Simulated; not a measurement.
# Al2K2O4, PBE: a self-consistent calculation at fixed positions

Program: an electronic-structure code (development build), plane waves with its own PAW datasets. The cell is strained, with displaced atoms. It was generated, and needn't be a real material.

## Input

Lengths are in Å, energies in eV and positions fractional. Keys for the starting density, mixing and convergence are left out.

```yaml
crystal:
  lattice:
    - [0.009969, 3.929167, 3.930032]
    - [3.972518, 0.02594, 3.91406]
    - [4.013722, 3.9544, -0.015263]
  atoms:
    - { symbol: Al, position: [0.117736, 0.154035, 0.146783] }
    - { symbol: Al, position: [0.894969, 0.838732, 0.915853] }
    - { symbol: K, position: [0.421605, 0.358061, 0.352456] }
    - { symbol: K, position: [0.670498, 0.636537, 0.605644] }
    - { symbol: O, position: [0.005751, 0.040384, 0.974054] }
    - { symbol: O, position: [0.464703, 0.997481, 0.059574] }
    - { symbol: O, position: [0.998267, 0.981559, 0.532617] }
    - { symbol: O, position: [0.988621, 0.527168, 0.981552] }
kpoints:
  mp_grid: { grid: [4, 4, 4], shift: [0.0, 0.0, 0.0] }
magnetization:
  spin_polarized: false
scf:
  occupations: { method: fermi_dirac }
  lower_state_search: "off"
hamiltonian:
  pseudopotentials: { kind: paw }
  xc: pbe
basis:
  ecutwfc: 420
```

## Result

- Free energy: -6427.2592 eV per cell, -803.4074 eV per atom (its zero depends on the PAW datasets)
- Energy extrapolated to zero smearing: -6427.2592 eV per cell
- Valence electrons: 48
- k-points at the start of the run: 36
- Spin: not polarised

Electrons near each atom are the smooth valence density's integral over a sphere (radii in Å: Al 1.40, K 1.40, O 0.95). The spheres may overlap, only waves up to 11 Å⁻¹ are summed, and the values aren't ionic charges.

| Atom | Electrons |
|---|---|
| Al 1 | 5.08 |
| Al 2 | 5.67 |
| K 3 | 7.82 |
| K 4 | 7.82 |
| O 5 | 5.78 |
| O 6 | 5.83 |
| O 7 | 5.79 |
| O 8 | 6.02 |

Long-wave Fourier components of the smooth valence density, as the integral over the cell of the density times exp(-iG·r), in electrons:

| h k l | d, Å | Re | Im |
|---|---|---|---|
| 0 0 1 | 4.591 | 3.40 | -0.97 |
| 1 1 1 | 4.567 | -2.84 | -0.64 |
| 1 0 0 | 4.552 | 4.13 | 1.65 |
| 0 1 0 | 4.528 | 3.99 | 0.16 |
| 0 1 1 | 3.988 | -1.80 | -1.75 |
| 1 1 0 | 3.930 | -1.32 | -1.29 |
| 1 0 1 | 3.929 | 0.17 | 3.47 |
| 1 1 2 | 2.817 | -9.66 | 0.88 |
| 1 0 -1 | 2.810 | 10.1 | -8.32 |
| 1 2 1 | 2.788 | -9.95 | -0.72 |
| 1 -1 0 | 2.781 | 9.43 | -4.42 |
| 2 1 1 | 2.779 | -9.13 | 3.66 |
| 0 1 -1 | 2.778 | 9.41 | -1.14 |
| 0 1 2 | 2.412 | 12.2 | -1.86 |

This state isn't known to be the ground state.
